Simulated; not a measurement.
# Rh3C2Nd, LDA: a self-consistent calculation at fixed positions

Program: an electronic-structure code (development build), plane waves with its own PAW datasets. The cell is a known structure type with other elements put in, at an estimated volume. It was generated, and needn't be a real material.

## Input

Lengths are in Å, energies in eV and positions fractional. Keys for the starting density, mixing and convergence are left out.

```yaml
crystal:
  lattice:
    - [5.488434, 0.0, 0.0]
    - [-2.744217, 4.753127, 0.0]
    - [0.0, 0.0, 3.144027]
  atoms:
    - { symbol: Rh, position: [0.5, 0.0, 0.5] }
    - { symbol: Rh, position: [0.5, 0.5, 0.5] }
    - { symbol: Rh, position: [0.0, 0.5, 0.5] }
    - { symbol: C, position: [0.3333, 0.6667, 0.0] }
    - { symbol: C, position: [0.6666, 0.3333, 0.0] }
    - { symbol: Nd, position: [0.0, 0.0, 0.0] }
kpoints:
  mp_grid: { grid: [4, 4, 6], shift: [0.0, 0.0, 0.0] }
magnetization:
  spin_polarized: false
scf:
  occupations: { method: fermi_dirac }
  lower_state_search: "off"
hamiltonian:
  pseudopotentials: { kind: paw }
  xc: lda
basis:
  ecutwfc: 420
```

## Result

- Free energy: -26464.3966 eV per cell, -4410.7328 eV per atom (its zero depends on the PAW datasets)
- Energy extrapolated to zero smearing: -26464.0585 eV per cell
- Valence electrons: 73
- k-points at the start of the run: 28
- Spin: not polarised

Electrons near each atom are the smooth valence density's integral over a sphere (radii in Å: Rh 1.40, C 1.06, Nd 1.40). The spheres may overlap, only waves up to 11 Å⁻¹ are summed, and the values aren't ionic charges.

| Atom | Electrons |
|---|---|
| Rh 1 | 16.48 |
| Rh 2 | 16.48 |
| Rh 3 | 16.48 |
| C 4 | 3.63 |
| C 5 | 3.63 |
| Nd 6 | 11.63 |

Long-wave Fourier components of the smooth valence density, as its integral over the cell times exp(-iG·r), in electrons:

| h k l | d, Å | Re | Im |
|---|---|---|---|
| 0 1 0 | 4.753 | -7.13 | 0.00 |
| 1 0 0 | 4.753 | -7.13 | 0.00 |
| 1 -1 0 | 4.753 | -7.13 | 0.00 |
| 0 0 1 | 3.144 | -21.6 | 0.00 |
| 1 1 0 | 2.744 | -0.15 | 0.00 |
| 1 -2 0 | 2.744 | -0.15 | 0.00 |
| 2 -1 0 | 2.744 | -0.15 | 0.00 |
| 0 1 1 | 2.622 | 12.8 | 0.00 |
| 0 1 -1 | 2.622 | 12.8 | 0.00 |
| 1 0 1 | 2.622 | 12.8 | 0.00 |
| 1 0 -1 | 2.622 | 12.8 | 0.00 |
| 1 -1 1 | 2.622 | 12.8 | 0.00 |
| 1 -1 -1 | 2.622 | 12.8 | 0.00 |
| 0 2 0 | 2.377 | 28.2 | 0.00 |

This state isn't known to be the ground state.
